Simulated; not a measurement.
# SnMnF6, r2SCAN with spin-orbit coupling: a self-consistent calculation at fixed positions

Program: an electronic-structure code (development build), plane waves with its own PAW datasets. The cell is strained, with displaced atoms. It was generated, and needn't be a real material.

## Input

Lengths are in Å, energies in eV and positions fractional. Keys for the starting density, mixing and convergence are left out.

```yaml
crystal:
  lattice:
    - [2.793356, 4.823122, -0.002313]
    - [-2.794992, 4.824067, -0.01312]
    - [0.009958, -3.22349, 4.859811]
  atoms:
    - { symbol: Sn, position: [0.968237, 0.972562, 0.994808] }
    - { symbol: Mn, position: [0.473985, 0.489981, 0.464093], spin: 4.5, spin_axis: [0.50117, 0.86535, -0.00041] }
    - { symbol: F, position: [0.396771, 0.835294, 0.252213] }
    - { symbol: F, position: [0.99343, 0.399253, 0.209217] }
    - { symbol: F, position: [0.7734, 0.994368, 0.213586] }
    - { symbol: F, position: [0.585786, 0.210197, 0.765036] }
    - { symbol: F, position: [0.993022, 0.592856, 0.761615] }
    - { symbol: F, position: [0.180369, 0.014538, 0.776687] }
kpoints:
  mp_grid: { grid: [4, 4, 4], shift: [0.5, 0.5, 0.0] }
magnetization:
  noncollinear: true
  spin_orbit: true
scf:
  occupations: { method: gaussian, width: 0.0184 }
hamiltonian:
  pseudopotentials: { kind: paw_fr }
  xc: r2scan
basis:
  ecutwfc: 500
```

## Result

- Free energy: -14790.7682 eV per cell, -1848.8460 eV per atom (its zero depends on the PAW datasets)
- Energy extrapolated to zero smearing: -14790.7682 eV per cell
- Valence electrons: 71
- k-points at the start of the run: 64
- Spin: spinor wavefunctions
- Total spin moment of the cell: about (2.5, 4.3, 0.0) μB

Electrons near each atom are the smooth valence density's integral over a sphere (radii in Å: Sn 1.40, Mn 1.40, F 0.96). The spheres may overlap, only waves up to 11 Å⁻¹ are summed, and the values aren't ionic charges. The spin moments are the program's own, under a smooth weight round each atom that overlaps its neighbours', so an atom can show some of a neighbour's spin and they needn't add up to the total.

| Atom | Electrons | Spin moment (x, y, z), μB |
|---|---|---|
| Sn 1 | 12.52 | 0.00, 0.00, 0.00 |
| Mn 2 | 13.16 | 2.22, 3.83, 0.00 |
| F 3 | 6.67 | 0.01, 0.02, 0.00 |
| F 4 | 6.67 | 0.01, 0.02, 0.00 |
| F 5 | 6.71 | 0.01, 0.02, 0.00 |
| F 6 | 6.69 | 0.01, 0.02, 0.00 |
| F 7 | 6.76 | 0.01, 0.01, 0.00 |
| F 8 | 6.65 | 0.01, 0.01, 0.00 |

Long-wave Fourier components of the smooth valence density, as its integral over the cell times exp(-iG·r), in electrons:

| h k l | d, Å | Re | Im |
|---|---|---|---|
| 0 0 1 | 4.855 | 3.80 | -2.12 |
| 1 0 0 | 4.591 | 4.06 | 0.49 |
| 1 1 -1 | 4.583 | 4.17 | 1.73 |
| 0 1 0 | 4.583 | 5.30 | -0.36 |
| 0 1 -1 | 4.038 | 16.6 | -0.09 |
| 1 0 -1 | 4.025 | 18.6 | 0.26 |
| 1 1 0 | 4.015 | 15.3 | 5.42 |
| 1 0 1 | 2.911 | 22.8 | 7.75 |
| 1 1 -2 | 2.910 | 19.9 | -1.46 |
| 0 1 1 | 2.902 | 22.5 | 1.63 |
| 1 -1 0 | 2.794 | 3.63 | -0.10 |
| 1 2 -1 | 2.788 | -0.31 | 3.35 |
| 2 1 -1 | 2.787 | 6.21 | 3.79 |
| 0 1 -2 | 2.501 | -6.10 | 3.80 |

This state isn't known to be the ground state.
